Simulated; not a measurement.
# Am2P2, PBE +U: a self-consistent calculation at fixed positions

Program: an electronic-structure code (development build), plane waves with its own PAW datasets. The cell is a known structure type with other elements put in, at an estimated volume. It was generated, and needn't be a real material.

## Input

Lengths are in Å, energies in eV and positions fractional. Keys for the starting density, mixing and convergence are left out.

```yaml
crystal:
  lattice:
    - [5.81397295, 2.90698647, 2.90698647]
    - [2.90698647, 5.81397295, 2.90698647]
    - [2.90698647, 2.90698647, 5.81397295]
  atoms:
    - { symbol: Am, position: [0.0, 0.0, 0.0], spin: 6.0 }
    - { symbol: Am, position: [0.5, 0.5, 0.5], spin: -6.0 }
    - { symbol: P, position: [0.25, 0.25, 0.25] }
    - { symbol: P, position: [0.75, 0.75, 0.75] }
kpoints:
  mp_grid: { grid: [5, 5, 5], shift: [0.5, 0.5, 0.5] }
magnetization:
  spin_polarized: true
scf:
  occupations: { method: gaussian, width: 0.0174 }
hamiltonian:
  pseudopotentials: { kind: paw }
  xc: pbe
  hubbard:
    projectors: all-electron-ortho-atomic
    sites: [{ species: Am, l: f, u_eff: 2.13 }]
basis:
  ecutwfc: 420
```

## Result

- Free energy: -32744.9397 eV per cell, -8186.2349 eV per atom (its zero depends on the PAW datasets)
- Energy extrapolated to zero smearing: -32744.9394 eV per cell
- Valence electrons: 44
- k-points at the start of the run: 19
- Spin: collinear
- Total spin moment of the cell: about 0.0 μB

Electrons near each atom are the smooth valence density's integral over a sphere (radii in Å: Am 1.40, P 1.39). The spheres may overlap, only waves up to 11 Å⁻¹ are summed, and the values aren't ionic charges. The spin moments are the program's own, from other spheres that don't overlap.

| Atom | Electrons | Spin moment, μB |
|---|---|---|
| Am 1 | 14.39 | 6.14 |
| Am 2 | 14.39 | -6.14 |
| P 3 | 4.55 | 0.00 |
| P 4 | 4.55 | 0.00 |

Long-wave Fourier components of the smooth valence density, as the integral over the cell of the density times exp(-iG·r), in electrons:

| h k l | d, Å | Re | Im |
|---|---|---|---|
| 0 1 1 | 3.357 | 14.9 | 0.00 |
| 1 0 1 | 3.357 | 14.9 | 0.00 |
| 1 1 0 | 3.357 | 14.9 | 0.00 |
| 2 2 2 | 3.357 | 14.9 | 0.00 |
| 1 1 2 | 2.907 | 20.1 | 0.00 |
| 1 2 1 | 2.907 | 20.1 | 0.00 |
| 2 1 1 | 2.907 | 20.1 | 0.00 |
| 0 1 -1 | 2.055 | 10.6 | 0.00 |
| 1 0 -1 | 2.055 | 10.6 | 0.00 |
| 1 -1 0 | 2.055 | 10.6 | 0.00 |
| 2 3 3 | 2.055 | 10.6 | 0.00 |
| 3 2 3 | 2.055 | 10.6 | 0.00 |
| 3 3 2 | 2.055 | 10.6 | 0.00 |
| 0 0 2 | 1.753 | 6.98 | 0.00 |

This state isn't known to be the ground state. An open f shell has many self-consistent states, and a run often ends in a higher one.
